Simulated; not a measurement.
# Se2Ni2, B3LYP: a self-consistent calculation at fixed positions

Program: an electronic-structure code (development build), plane waves with its own PAW datasets. The cell matches entry 2310995 of the Crystallography Open Database, at 0.979 times its volume per atom.

## Input

Lengths are in Å, energies in eV and positions fractional. Keys for the starting density, mixing and convergence are left out.

```yaml
crystal:
  lattice:
    - [4.01125295, 0.0, 0.0]
    - [-2.00562647, 3.47384434, 0.0]
    - [0.0, 0.0, 6.66225428]
  atoms:
    - { symbol: Se, position: [0.3333, 0.6667, 0.25], spin: 0.0 }
    - { symbol: Se, position: [0.6666, 0.3333, 0.75], spin: 0.0 }
    - { symbol: Ni, position: [0.0, 0.0, 0.0], spin: 2.0 }
    - { symbol: Ni, position: [0.0, 0.0, 0.5], spin: 2.0 }
kpoints:
  mp_grid: { grid: [5, 5, 3], shift: [0, 0, 0] }
magnetization:
  spin_polarized: true
scf:
  occupations: { method: fermi_dirac }
hamiltonian:
  pseudopotentials: { kind: paw }
  xc: b3lyp
basis:
  ecutwfc: 420
```

## Result

- Free energy: -22650.2585 eV per cell, -5662.5646 eV per atom (its zero depends on the PAW datasets)
- Energy extrapolated to zero smearing: -22650.2585 eV per cell
- Valence electrons: 68
- k-points at the start of the run: 18
- Spin: collinear
- Total spin moment of the cell: about 0.0 μB

Electrons near each atom are the smooth valence density's integral over a sphere (radii in Å: Se 1.40, Ni 1.38). The spheres may overlap, only waves up to 11 Å⁻¹ are summed, and the values aren't ionic charges. The spin moments are the program's own, from other spheres that don't overlap.

| Atom | Electrons | Spin moment, μB |
|---|---|---|
| Se 1 | 14.84 | 0.00 |
| Se 2 | 14.84 | 0.00 |
| Ni 3 | 16.72 | -1.50 |
| Ni 4 | 16.72 | 1.50 |

Long-wave Fourier components of the smooth valence density, as its integral over the cell times exp(-iG·r), in electrons:

| h k l | d, Å | Re | Im |
|---|---|---|---|
| 1 0 0 | 3.474 | 16.7 | 0.00 |
| 1 -1 0 | 3.474 | 16.7 | 0.00 |
| 0 1 0 | 3.474 | 16.7 | 0.00 |
| 0 0 2 | 3.331 | 4.91 | 0.00 |
| 1 0 1 | 3.080 | -19.2 | -0.01 |
| 1 0 -1 | 3.080 | 19.2 | 0.01 |
| 1 -1 1 | 3.080 | 19.2 | 0.01 |
| 1 -1 -1 | 3.080 | -19.2 | -0.01 |
| 0 1 1 | 3.080 | 19.2 | 0.00 |
| 0 1 -1 | 3.080 | -19.2 | 0.00 |
| 1 0 2 | 2.404 | 33.1 | 0.00 |
| 1 0 -2 | 2.404 | 33.1 | 0.00 |
| 1 -1 2 | 2.404 | 33.1 | 0.00 |
| 1 -1 -2 | 2.404 | 33.1 | 0.00 |

This state isn't known to be the ground state.
